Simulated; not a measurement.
# P6Nb8, r2SCAN: a self-consistent calculation at fixed positions

Program: an electronic-structure code (development build), plane waves with its own PAW datasets. The cell is a known structure type with other elements put in, at an estimated volume. It was generated, and needn't be a real material.

## Input

Lengths are in Å, energies in eV and positions fractional. Keys for the starting density, mixing and convergence are left out.

```yaml
crystal:
  lattice:
    - [-3.738856, 3.738856, 3.738856]
    - [3.738856, -3.738856, 3.738856]
    - [3.738856, 3.738856, -3.738856]
  atoms:
    - { symbol: P, position: [0.25, 0.625, 0.375] }
    - { symbol: P, position: [0.375, 0.25, 0.625] }
    - { symbol: P, position: [0.75, 0.875, 0.125] }
    - { symbol: P, position: [0.125, 0.75, 0.875] }
    - { symbol: P, position: [0.625, 0.375, 0.25] }
    - { symbol: P, position: [0.875, 0.125, 0.75] }
    - { symbol: Nb, position: [0.148, 0.148, 0.148] }
    - { symbol: Nb, position: [0.852, 0.5, 0.0] }
    - { symbol: Nb, position: [0.5, 0.0, 0.352] }
    - { symbol: Nb, position: [0.0, 0.852, 0.5] }
    - { symbol: Nb, position: [0.352, 0.5, 0.0] }
    - { symbol: Nb, position: [0.648, 0.648, 0.648] }
    - { symbol: Nb, position: [0.0, 0.352, 0.5] }
    - { symbol: Nb, position: [0.5, 0.0, 0.852] }
kpoints:
  mp_grid: { grid: [4, 4, 4], shift: [0.0, 0.0, 0.0] }
magnetization:
  spin_polarized: false
scf:
  occupations: { method: fermi_dirac }
  lower_state_search: "off"
hamiltonian:
  pseudopotentials: { kind: paw }
  xc: r2scan
basis:
  ecutwfc: 500
```

## Result

- Free energy: -41076.3585 eV per cell, -2934.0256 eV per atom (its zero depends on the PAW datasets)
- Energy extrapolated to zero smearing: -41076.2430 eV per cell
- Valence electrons: 134
- k-points at the start of the run: 8
- Spin: not polarised

Electrons near each atom are the smooth valence density's integral over a sphere (radii in Å: P 1.39, Nb 1.40). The spheres may overlap, only waves up to 11 Å⁻¹ are summed, and the values aren't ionic charges.

| Atom | Electrons |
|---|---|
| P 1 | 5.19 |
| P 2 | 5.19 |
| P 3 | 5.19 |
| P 4 | 5.19 |
| P 5 | 5.19 |
| P 6 | 5.19 |
| Nb 7 | 11.64 |
| Nb 8 | 11.64 |
| Nb 9 | 11.64 |
| Nb 10 | 11.64 |
| Nb 11 | 11.64 |
| Nb 12 | 11.64 |
| Nb 13 | 11.64 |
| Nb 14 | 11.64 |

Long-wave Fourier components of the smooth valence density, as its integral over the cell times exp(-iG·r), in electrons:

| h k l | d, Å | Re | Im |
|---|---|---|---|
| 1 0 1 | 3.053 | -14.1 | -8.04 |
| 1 1 0 | 3.053 | -14.1 | -8.04 |
| 0 1 1 | 3.053 | -14.1 | -8.04 |
| 0 1 -2 | 3.053 | -14.1 | -8.04 |
| 0 2 -1 | 3.053 | 14.1 | -8.04 |
| 1 0 -2 | 3.053 | 14.1 | 8.04 |
| 1 1 -2 | 3.053 | 14.1 | 8.04 |
| 1 -2 0 | 3.053 | -14.1 | -8.04 |
| 1 -2 1 | 3.053 | 14.1 | 8.04 |
| 2 0 -1 | 3.053 | -14.1 | 8.04 |
| 2 -1 0 | 3.053 | 14.1 | -8.04 |
| 2 -1 -1 | 3.053 | 14.1 | -8.04 |
| 2 0 0 | 2.644 | 13.9 | 0.00 |
| 0 0 2 | 2.644 | 13.9 | 0.00 |

This state isn't known to be the ground state.
